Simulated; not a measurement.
# H16Na4Ga4, r2SCAN: a self-consistent calculation at fixed positions

Program: an electronic-structure code (development build), plane waves with its own PAW datasets. The cell is strained, with displaced atoms. It was generated, and needn't be a real material.

## Input

Lengths are in Å, energies in eV and positions fractional. Keys for the starting density, mixing and convergence are left out.

```yaml
crystal:
  lattice:
    - [3.292864, 3.157124, 7.057062]
    - [3.469515, -3.137619, -0.096992]
    - [3.51332, 2.973615, -7.082855]
  atoms:
    - { symbol: H, position: [0.207171, 0.210932, 0.966997] }
    - { symbol: H, position: [0.711411, 0.18888, 0.448441] }
    - { symbol: H, position: [0.296235, 0.783797, 0.537701] }
    - { symbol: H, position: [0.791177, 0.813514, 0.045238] }
    - { symbol: H, position: [0.477858, 0.198959, 0.721992] }
    - { symbol: H, position: [0.98699, 0.186454, 0.227921] }
    - { symbol: H, position: [0.03554, 0.831533, 0.771902] }
    - { symbol: H, position: [0.525133, 0.836636, 0.27358] }
    - { symbol: H, position: [0.064238, 0.303389, 0.628999] }
    - { symbol: H, position: [0.55596, 0.316737, 0.130384] }
    - { symbol: H, position: [0.103263, 0.674141, 0.18518] }
    - { symbol: H, position: [0.618997, 0.708247, 0.682983] }
    - { symbol: H, position: [0.428672, 0.691287, 0.852241] }
    - { symbol: H, position: [0.933196, 0.706733, 0.359269] }
    - { symbol: H, position: [0.38413, 0.3002, 0.30209] }
    - { symbol: H, position: [0.884934, 0.298878, 0.796076] }
    - { symbol: Na, position: [0.295166, 0.6435, 0.048946] }
    - { symbol: Na, position: [0.797542, 0.642543, 0.53847] }
    - { symbol: Na, position: [0.216263, 0.343335, 0.456094] }
    - { symbol: Na, position: [0.694201, 0.345092, 0.952534] }
    - { symbol: Ga, position: [0.052663, 0.13098, 0.807419] }
    - { symbol: Ga, position: [0.525366, 0.191347, 0.285632] }
    - { symbol: Ga, position: [0.444987, 0.840716, 0.684491] }
    - { symbol: Ga, position: [0.955724, 0.831098, 0.196307] }
kpoints:
  mp_grid: { grid: [3, 4, 3], shift: [0.0, 0.0, 0.5] }
magnetization:
  spin_polarized: false
scf:
  occupations: { method: gaussian, width: 0.0112 }
  lower_state_search: "off"
hamiltonian:
  pseudopotentials: { kind: paw }
  xc: r2scan
basis:
  ecutwfc: 500
```

## Result

- Free energy: -21372.9029 eV per cell, -890.5376 eV per atom (its zero depends on the PAW datasets)
- Energy extrapolated to zero smearing: -21372.9029 eV per cell
- Valence electrons: 104
- k-points at the start of the run: 19
- Spin: not polarised

Electrons near each atom are the smooth valence density's integral over a sphere (radii in Å: H 0.66, Na 1.40, Ga 1.40). The spheres may overlap, only waves up to 11 Å⁻¹ are summed, and the values aren't ionic charges.

| Atom | Electrons |
|---|---|
| H 1 | 0.72 |
| H 2 | 0.69 |
| H 3 | 0.78 |
| H 4 | 0.75 |
| H 5 | 0.65 |
| H 6 | 0.65 |
| H 7 | 0.75 |
| H 8 | 0.67 |
| H 9 | 0.67 |
| H 10 | 0.73 |
| H 11 | 0.75 |
| H 12 | 0.70 |
| H 13 | 0.70 |
| H 14 | 0.72 |
| H 15 | 0.83 |
| H 16 | 0.70 |
| Na 17 | 8.23 |
| Na 18 | 8.20 |
| Na 19 | 8.24 |
| Na 20 | 8.21 |
| Ga 21 | 12.72 |
| Ga 22 | 12.86 |
| Ga 23 | 12.67 |
| Ga 24 | 12.78 |

Long-wave Fourier components of the smooth valence density, as the integral over the cell of the density times exp(-iG·r), in electrons:

| h k l | d, Å | Re | Im |
|---|---|---|---|
| 0 0 1 | 7.663 | 0.40 | -1.28 |
| 1 0 0 | 7.653 | -1.17 | -3.20 |
| 1 0 -1 | 7.066 | 2.30 | -0.11 |
| 0 1 0 | 4.651 | 4.78 | -0.38 |
| 1 0 1 | 4.556 | 8.94 | 1.36 |
| 1 0 -2 | 4.187 | 0.45 | -1.34 |
| 2 0 -1 | 4.182 | -1.20 | -1.78 |
| 0 1 1 | 4.181 | -0.25 | 2.29 |
| 1 1 0 | 4.092 | 2.27 | 1.89 |
| 1 -1 -1 | 3.959 | 15.8 | 0.65 |
| 1 -1 0 | 3.866 | 3.85 | -5.30 |
| 0 0 2 | 3.832 | -10.7 | -2.73 |
| 2 0 0 | 3.826 | 13.2 | 2.65 |
| 1 1 -1 | 3.814 | -12.9 | 0.48 |

This state isn't known to be the ground state.
